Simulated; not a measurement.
# Ti2Ir2, PBE with spin-orbit coupling: a self-consistent calculation at fixed positions

Program: an electronic-structure code (development build), plane waves with its own PAW datasets. The cell is strained, with displaced atoms. It was generated, and needn't be a real material.

## Input

Lengths are in Å, energies in eV and positions fractional. Keys for the starting density, mixing and convergence are left out.

```yaml
crystal:
  lattice:
    - [4.165835, -0.006122, 0.004217]
    - [-0.006122, 4.176093, -0.005027]
    - [0.003539, -0.004218, 3.503715]
  atoms:
    - { symbol: Ti, position: [0.995059, 0.520191, 0.511356], spin: 1, spin_axis: [0.00101, -0.0012, 1.0] }
    - { symbol: Ti, position: [0.502408, 0.001354, 0.488738], spin: 1, spin_axis: [0.00101, -0.0012, 1.0] }
    - { symbol: Ir, position: [0.994712, 0.964349, 0.965516], spin: 1, spin_axis: [0.00101, -0.0012, 1.0] }
    - { symbol: Ir, position: [0.489411, 0.478904, 0.989786], spin: 1, spin_axis: [0.00101, -0.0012, 1.0] }
kpoints:
  mp_grid: { grid: [4, 4, 5], shift: [0.0, 0.5, 0.0] }
magnetization:
  noncollinear: true
  spin_orbit: true
scf:
  occupations: { method: gaussian, width: 0.2859 }
hamiltonian:
  pseudopotentials: { kind: paw_fr }
  xc: pbe
basis:
  ecutwfc: 420
```

## Result

- Free energy: -28937.0320 eV per cell, -7234.2580 eV per atom (its zero depends on the PAW datasets)
- Energy extrapolated to zero smearing: -28936.9574 eV per cell
- Valence electrons: 58
- k-points at the start of the run: 80
- Spin: spinor wavefunctions, with every site's spin moment under 0.01 μB

Electrons near each atom are the smooth valence density's integral over a sphere (radii in Å: Ti 1.40, Ir 1.40). The spheres may overlap, only waves up to 11 Å⁻¹ are summed, and the values aren't ionic charges.

| Atom | Electrons |
|---|---|
| Ti 1 | 11.23 |
| Ti 2 | 11.14 |
| Ir 3 | 16.11 |
| Ir 4 | 16.07 |

Long-wave Fourier components of the smooth valence density, as the integral over the cell of the density times exp(-iG·r), in electrons:

| h k l | d, Å | Re | Im |
|---|---|---|---|
| 0 1 0 | 4.176 | -0.14 | 2.23 |
| 1 0 0 | 4.166 | 0.02 | -0.01 |
| 0 0 1 | 3.504 | 6.16 | 3.22 |
| 1 -1 0 | 2.954 | 5.11 | -3.64 |
| 1 1 0 | 2.945 | 4.71 | 5.35 |
| 0 1 -1 | 2.687 | 0.04 | -0.39 |
| 1 0 1 | 2.684 | -0.21 | 1.70 |
| 0 1 1 | 2.681 | -0.80 | 0.32 |
| 1 0 -1 | 2.679 | -0.14 | -2.89 |
| 1 -1 1 | 2.262 | 24.9 | 1.00 |
| 1 -1 -1 | 2.255 | 24.0 | -2.80 |
| 1 1 -1 | 2.255 | 24.7 | 0.55 |
| 1 1 1 | 2.254 | 23.7 | 4.28 |
| 0 2 0 | 2.088 | 21.3 | 2.92 |

This state isn't known to be the ground state.
